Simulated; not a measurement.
# Ca2Ti2F4, revPBE +U: a self-consistent calculation at fixed positions

Program: an electronic-structure code (development build), plane waves with its own PAW datasets. The cell is a known structure type with other elements put in, at an estimated volume. It was generated, and needn't be a real material.

## Input

Lengths are in Å, energies in eV and positions fractional. Keys for the starting density, mixing and convergence are left out.

```yaml
crystal:
  lattice:
    - [4.02933718, 0.0, 0.0]
    - [0.0, 3.69892475, 0.0]
    - [0.0, 0.0, 7.72089181]
  atoms:
    - { symbol: Ca, position: [0.086, 0.0, 0.849] }
    - { symbol: Ca, position: [0.586, 0.5, 0.151] }
    - { symbol: Ti, position: [0.082, 0.0, 0.41], spin: 1, spin_axis: [-0.65283, 0.67784, -0.33815] }
    - { symbol: Ti, position: [0.582, 0.5, 0.59], spin: 1, spin_axis: [0.24302, -0.12055, -0.9625] }
    - { symbol: F, position: [0.5884, 0.0, 0.4726] }
    - { symbol: F, position: [0.0884, 0.5, 0.5274] }
    - { symbol: F, position: [0.1197, 0.0, 0.1627] }
    - { symbol: F, position: [0.6197, 0.5, 0.8373] }
kpoints:
  mp_grid: { grid: [5, 5, 3], shift: [0.0, 0.0, 0.0] }
magnetization:
  noncollinear: true
  spin_orbit: false
scf:
  occupations: { method: gaussian, width: 0.0491 }
hamiltonian:
  pseudopotentials: { kind: paw }
  xc: revpbe
  hubbard:
    projectors: all-electron-ortho-atomic
    sites: [{ species: Ti, l: d, u_eff: 3.78 }]
basis:
  ecutwfc: 420
```

## Result

- Free energy: -11881.1277 eV per cell, -1485.1410 eV per atom (its zero depends on the PAW datasets)
- Energy extrapolated to zero smearing: -11881.1261 eV per cell
- Valence electrons: 72
- k-points at the start of the run: 75
- Spin: spinor wavefunctions
- Total spin moment of the cell: about (-0.1, 0.1, -0.3) μB

Electrons near each atom are the smooth valence density's integral over a sphere (radii in Å: Ca 1.40, Ti 1.40, F 0.96). The spheres may overlap, only waves up to 11 Å⁻¹ are summed, and the values aren't ionic charges. The spin moments are the program's own, under a smooth weight round each atom that overlaps its neighbours', so an atom can show some of a neighbour's spin and they needn't add up to the total.

| Atom | Electrons | Spin moment (x, y, z), μB |
|---|---|---|
| Ca 1 | 8.52 | 0.01, 0.00, -0.14 |
| Ca 2 | 8.52 | -0.08, 0.08, -0.07 |
| Ti 3 | 11.49 | -0.99, 0.87, 0.84 |
| Ti 4 | 11.49 | 1.07, -0.96, -0.61 |
| F 5 | 6.85 | -0.01, 0.01, 0.06 |
| F 6 | 6.85 | 0.04, -0.04, 0.02 |
| F 7 | 6.76 | -0.11, 0.10, 0.03 |
| F 8 | 6.76 | 0.09, -0.07, -0.10 |

Eigenvalues of the Hubbard occupation matrices (spin and orbital together):

- Ti 3 3d: 0.05 0.05 0.07 0.09 0.10 0.11 0.20 0.26 0.95 0.95
- Ti 4 3d: 0.04 0.05 0.07 0.09 0.10 0.11 0.20 0.26 0.95 0.95

Long-wave Fourier components of the smooth valence density, as its integral over the cell times exp(-iG·r), in electrons:

| h k l | d, Å | Re | Im |
|---|---|---|---|
| 0 0 1 | 7.721 | -14.3 | 0.00 |
| 0 0 2 | 3.860 | 8.76 | 0.00 |
| 1 0 1 | 3.572 | -4.80 | -4.49 |
| 1 0 -1 | 3.572 | 4.80 | 4.49 |
| 0 1 1 | 3.336 | 0.00 | -10.2 |
| 0 1 -1 | 3.336 | 0.00 | 10.2 |
| 1 0 2 | 2.788 | 3.09 | 9.81 |
| 1 0 -2 | 2.788 | -3.09 | -9.81 |
| 1 1 0 | 2.725 | 19.5 | -13.7 |
| 1 -1 0 | 2.725 | 19.5 | -13.7 |
| 0 1 2 | 2.671 | 0.00 | 16.1 |
| 0 1 -2 | 2.671 | 0.00 | -16.1 |
| 0 0 3 | 2.574 | -26.1 | 0.00 |
| 1 1 1 | 2.570 | 7.43 | -6.17 |

A later search on this cell and these settings reached a lower state, so the state above isn't the ground state.
